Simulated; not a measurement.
# Cs4Er2As4, PBE: a self-consistent calculation at fixed positions

Program: an electronic-structure code (development build), plane waves with its own PAW datasets. The cell is a known structure type with other elements put in, then strained and with its atoms displaced. It was generated, and needn't be a real material.

## Input

Lengths are in Å, energies in eV and positions fractional. Keys for the starting density, mixing and convergence are left out.

```yaml
crystal:
  lattice:
    - [-0.008845, 0.023998, 6.933282]
    - [7.271171, -3.819326, 3.443973]
    - [7.276496, 3.812654, -3.462619]
  atoms:
    - { symbol: Cs, position: [0.320946, 0.024073, 0.670758] }
    - { symbol: Cs, position: [0.661945, 0.968756, 0.29867] }
    - { symbol: Cs, position: [0.129411, 0.714926, 0.965729] }
    - { symbol: Cs, position: [0.859071, 0.312062, 0.998311] }
    - { symbol: Er, position: [0.267174, 0.504134, 0.510203] }
    - { symbol: Er, position: [0.745674, 0.486853, 0.488334] }
    - { symbol: As, position: [0.331443, 0.766826, 0.447472] }
    - { symbol: As, position: [0.700715, 0.203588, 0.591922] }
    - { symbol: As, position: [0.181103, 0.426451, 0.783962] }
    - { symbol: As, position: [0.792189, 0.592588, 0.205347] }
kpoints:
  mp_grid: { grid: [4, 3, 3], shift: [0.0, 0.0, 0.5] }
magnetization:
  spin_polarized: false
scf:
  occupations: { method: fermi_dirac }
  lower_state_search: "off"
hamiltonian:
  pseudopotentials: { kind: paw }
  xc: pbe
basis:
  ecutwfc: 420
```

## Result

- Free energy: -66283.7864 eV per cell, -6628.3786 eV per atom (its zero depends on the PAW datasets)
- Energy extrapolated to zero smearing: -66283.1887 eV per cell
- Valence electrons: 140
- k-points at the start of the run: 19
- Spin: not polarised

Electrons near each atom are the smooth valence density's integral over a sphere (radii in Å: Cs 1.40, Er 1.40, As 1.40). The spheres may overlap, only waves up to 11 Å⁻¹ are summed, and the values aren't ionic charges.

| Atom | Electrons |
|---|---|
| Cs 1 | 6.70 |
| Cs 2 | 6.70 |
| Cs 3 | 6.70 |
| Cs 4 | 6.69 |
| Er 5 | 20.20 |
| Er 6 | 20.20 |
| As 7 | 14.14 |
| As 8 | 14.11 |
| As 9 | 14.03 |
| As 10 | 14.06 |

Long-wave Fourier components of the smooth valence density, as its integral over the cell times exp(-iG·r), in electrons:

| h k l | d, Å | Re | Im |
|---|---|---|---|
| 0 1 1 | 7.274 | 45.7 | 0.36 |
| 0 1 0 | 6.777 | -48.7 | 1.50 |
| 0 0 1 | 6.772 | -49.3 | 4.19 |
| 1 0 -1 | 6.265 | -2.42 | -0.92 |
| 1 1 0 | 6.253 | 4.87 | -1.71 |
| 1 0 0 | 5.157 | -1.83 | 1.90 |
| 1 1 -1 | 5.121 | -1.75 | -2.57 |
| 1 -1 -1 | 4.212 | 28.4 | 1.60 |
| 1 1 1 | 4.202 | -36.6 | 3.99 |
| 1 0 -2 | 4.190 | -24.8 | -6.11 |
| 1 2 0 | 4.185 | 18.6 | 1.08 |
| 0 2 1 | 4.098 | -34.5 | 1.27 |
| 0 1 2 | 4.095 | -37.2 | -0.94 |
| 1 -1 -2 | 3.978 | -7.79 | -0.03 |

This state isn't known to be the ground state.
